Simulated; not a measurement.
# UC, a composed functional: a self-consistent calculation at fixed positions

Program: an electronic-structure code (development build), plane waves with its own PAW datasets. The cell matches entry 9008756 of the Crystallography Open Database, at 1.034 times its volume per atom.

## Input

Lengths are in Å, energies in eV and positions fractional. Keys for the starting density, mixing and convergence are left out.

```yaml
crystal:
  lattice:
    - [0.0, 2.507467, 2.507467]
    - [2.507467, 0.0, 2.507467]
    - [2.507467, 2.507467, 0.0]
  atoms:
    - { symbol: U, position: [0.0, 0.0, 0.0] }
    - { symbol: C, position: [0.5, 0.5, 0.5] }
kpoints:
  mp_grid: { grid: [6, 6, 6], shift: [0.0, 0.0, 0.0] }
magnetization:
  spin_polarized: false
scf:
  occupations: { method: fermi_dirac }
  lower_state_search: standard
hamiltonian:
  pseudopotentials: { kind: paw }
  xc: { exchange: r2scan, correlation: pbesol }
basis:
  ecutwfc: 500
```

## Result

- Free energy: -14368.0889 eV per cell, -7184.0445 eV per atom (its zero depends on the PAW datasets)
- Energy extrapolated to zero smearing: -14368.0519 eV per cell
- Valence electrons: 18
- k-points at the start of the run: 16
- Spin: not polarised

Electrons near each atom are the smooth valence density's integral over a sphere (radii in Å: U 1.40, C 1.06). The spheres may overlap, only waves up to 11 Å⁻¹ are summed, and the values aren't ionic charges.

| Atom | Electrons |
|---|---|
| U 1 | 10.91 |
| C 2 | 3.87 |

Long-wave Fourier components of the smooth valence density, as the integral over the cell of the density times exp(-iG·r), in electrons:

| h k l | d, Å | Re | Im |
|---|---|---|---|
| 0 0 1 | 2.895 | 2.66 | 0.00 |
| 0 1 0 | 2.895 | 2.66 | 0.00 |
| 1 0 0 | 2.895 | 2.66 | 0.00 |
| 1 1 1 | 2.895 | 2.66 | 0.00 |
| 0 1 1 | 2.507 | 5.65 | 0.00 |
| 1 0 1 | 2.507 | 5.65 | 0.00 |
| 1 1 0 | 2.507 | 5.65 | 0.00 |
| 1 2 1 | 1.773 | 1.93 | 0.00 |
| 2 1 1 | 1.773 | 1.93 | 0.00 |
| 0 1 -1 | 1.773 | 1.93 | 0.00 |
| 1 0 -1 | 1.773 | 1.93 | 0.00 |
| 1 1 2 | 1.773 | 1.93 | 0.00 |
| 1 -1 0 | 1.773 | 1.93 | 0.00 |
| 0 1 2 | 1.512 | -0.16 | 0.00 |

This state isn't known to be the ground state.
